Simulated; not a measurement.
# B2Fe, PBE0: a self-consistent calculation at fixed positions

Program: an electronic-structure code (development build), plane waves with its own PAW datasets. The cell matches entry 1510682 of the Crystallography Open Database, at 0.995 times its volume per atom.

## Input

Lengths are in Å, energies in eV and positions fractional. Keys for the starting density, mixing and convergence are left out.

```yaml
crystal:
  lattice:
    - [3.040098, 0.0, 0.0]
    - [-1.520049, 2.632805, 0.0]
    - [0.0, 0.0, 3.030115]
  atoms:
    - { symbol: B, position: [0.3333, 0.6667, 0.5] }
    - { symbol: B, position: [0.6666, 0.3333, 0.5] }
    - { symbol: Fe, position: [0.0, 0.0, 0.0], spin: 4.0 }
kpoints:
  mp_grid: { grid: [4, 4, 4], shift: [0, 0, 0] }
magnetization:
  spin_polarized: true
scf:
  occupations: { method: fermi_dirac }
hamiltonian:
  pseudopotentials: { kind: paw }
  xc: pbe0
basis:
  ecutwfc: 420
```

## Result

- Free energy: -4791.3582 eV per cell, -1597.1194 eV per atom (its zero depends on the PAW datasets)
- Energy extrapolated to zero smearing: -4791.3570 eV per cell
- Valence electrons: 22
- Spin: collinear
- Total spin moment of the cell: about 3.7 μB

Electrons near each atom are the smooth valence density's integral over a sphere (radii in Å: B 1.15, Fe 1.40). The spheres may overlap, only waves up to 11 Å⁻¹ are summed, and the values aren't ionic charges. The spin moments are the program's own, from other spheres that don't overlap.

| Atom | Electrons | Spin moment, μB |
|---|---|---|
| B 1 | 3.41 | 0.10 |
| B 2 | 3.41 | 0.10 |
| Fe 3 | 15.87 | 3.44 |

Long-wave Fourier components of the smooth valence density, as its integral over the cell times exp(-iG·r), in electrons:

| h k l | d, Å | Re | Im |
|---|---|---|---|
| 0 0 1 | 3.030 | 8.46 | 0.00 |
| 0 1 0 | 2.633 | 9.30 | 0.00 |
| 1 0 0 | 2.633 | 9.29 | 0.00 |
| 1 -1 0 | 2.633 | 9.29 | 0.00 |
| 0 1 1 | 1.987 | 8.84 | 0.00 |
| 0 1 -1 | 1.987 | 8.84 | 0.00 |
| 1 0 1 | 1.987 | 8.83 | 0.00 |
| 1 0 -1 | 1.987 | 8.83 | 0.00 |
| 1 -1 1 | 1.987 | 8.83 | 0.00 |
| 1 -1 -1 | 1.987 | 8.83 | 0.00 |
| 1 1 0 | 1.520 | 6.10 | 0.00 |
| 1 -2 0 | 1.520 | 6.10 | 0.00 |
| 2 -1 0 | 1.520 | 6.09 | 0.00 |
| 0 0 2 | 1.515 | 6.31 | 0.00 |

This state isn't known to be the ground state.
